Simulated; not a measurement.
# Sr2B4Rh4, r2SCANh: a self-consistent calculation at fixed positions

Program: an electronic-structure code (development build), plane waves with its own PAW datasets. The cell is a known structure type with other elements put in, at an estimated volume. It was generated, and needn't be a real material.

## Input

Lengths are in Å, energies in eV and positions fractional. Keys for the starting density, mixing and convergence are left out.

```yaml
crystal:
  lattice:
    - [0.0, 4.652464, 2.981752]
    - [0.0, -4.652464, 2.981752]
    - [5.305016, 0.0, -2.981752]
  atoms:
    - { symbol: Sr, position: [0.0, 0.0, 0.0] }
    - { symbol: Sr, position: [0.75, 0.25, 0.5] }
    - { symbol: B, position: [0.323, 0.677, 0.0] }
    - { symbol: B, position: [0.677, 0.323, 0.0] }
    - { symbol: B, position: [0.427, 0.573, 0.5] }
    - { symbol: B, position: [0.073, 0.927, 0.5] }
    - { symbol: Rh, position: [0.3698, 0.3698, 0.7396] }
    - { symbol: Rh, position: [0.6302, 0.6302, 0.2604] }
    - { symbol: Rh, position: [0.3802, 0.8802, 0.7604] }
    - { symbol: Rh, position: [0.1198, 0.6198, 0.2396] }
kpoints:
  mp_grid: { grid: [2, 2, 2], shift: [0, 0, 0] }
magnetization:
  spin_polarized: false
scf:
  occupations: { method: fermi_dirac }
hamiltonian:
  pseudopotentials: { kind: paw }
  xc: r2scanh
basis:
  ecutwfc: 500
```

## Result

The hybrid ran on the mesh above. Its free energy and density were then corrected to a 4×4×4 mesh, by adding the change that an r2SCAN run showed between the two meshes.

- Free energy: -33401.4188 eV per cell, -3340.1419 eV per atom (its zero depends on the PAW datasets)
- Valence electrons: 100
- k-points at the start of the run: 5
- Spin: not polarised

Electrons near each atom are the smooth valence density's integral over a sphere (radii in Å: Sr 1.40, B 1.15, Rh 1.40). The spheres may overlap, only waves up to 11 Å⁻¹ are summed, and the values aren't ionic charges.

| Atom | Electrons |
|---|---|
| Sr 1 | 8.13 |
| Sr 2 | 8.13 |
| B 3 | 3.01 |
| B 4 | 3.01 |
| B 5 | 3.01 |
| B 6 | 3.01 |
| Rh 7 | 16.79 |
| Rh 8 | 16.79 |
| Rh 9 | 16.79 |
| Rh 10 | 16.79 |

Long-wave Fourier components of the smooth valence density, as its integral over the cell times exp(-iG·r), in electrons:

| h k l | d, Å | Re | Im |
|---|---|---|---|
| 0 1 0 | 4.538 | -13.9 | 13.9 |
| 0 1 -1 | 4.538 | -13.9 | -13.9 |
| 1 0 0 | 4.538 | -13.9 | -13.9 |
| 1 0 -1 | 4.538 | -13.9 | 13.9 |
| 1 -1 1 | 3.498 | 3.53 | 0.00 |
| 1 -1 -1 | 3.498 | 3.53 | 0.00 |
| 0 1 1 | 2.891 | 19.4 | 19.4 |
| 0 1 -2 | 2.891 | 19.4 | -19.4 |
| 1 0 1 | 2.891 | 19.4 | -19.4 |
| 1 0 -2 | 2.891 | 19.4 | 19.4 |
| 1 -2 0 | 2.664 | -7.03 | 7.03 |
| 1 -2 1 | 2.664 | -7.03 | -7.03 |
| 2 -1 0 | 2.664 | -7.03 | 7.03 |
| 2 -1 -1 | 2.664 | -7.03 | -7.03 |

This state isn't known to be the ground state.
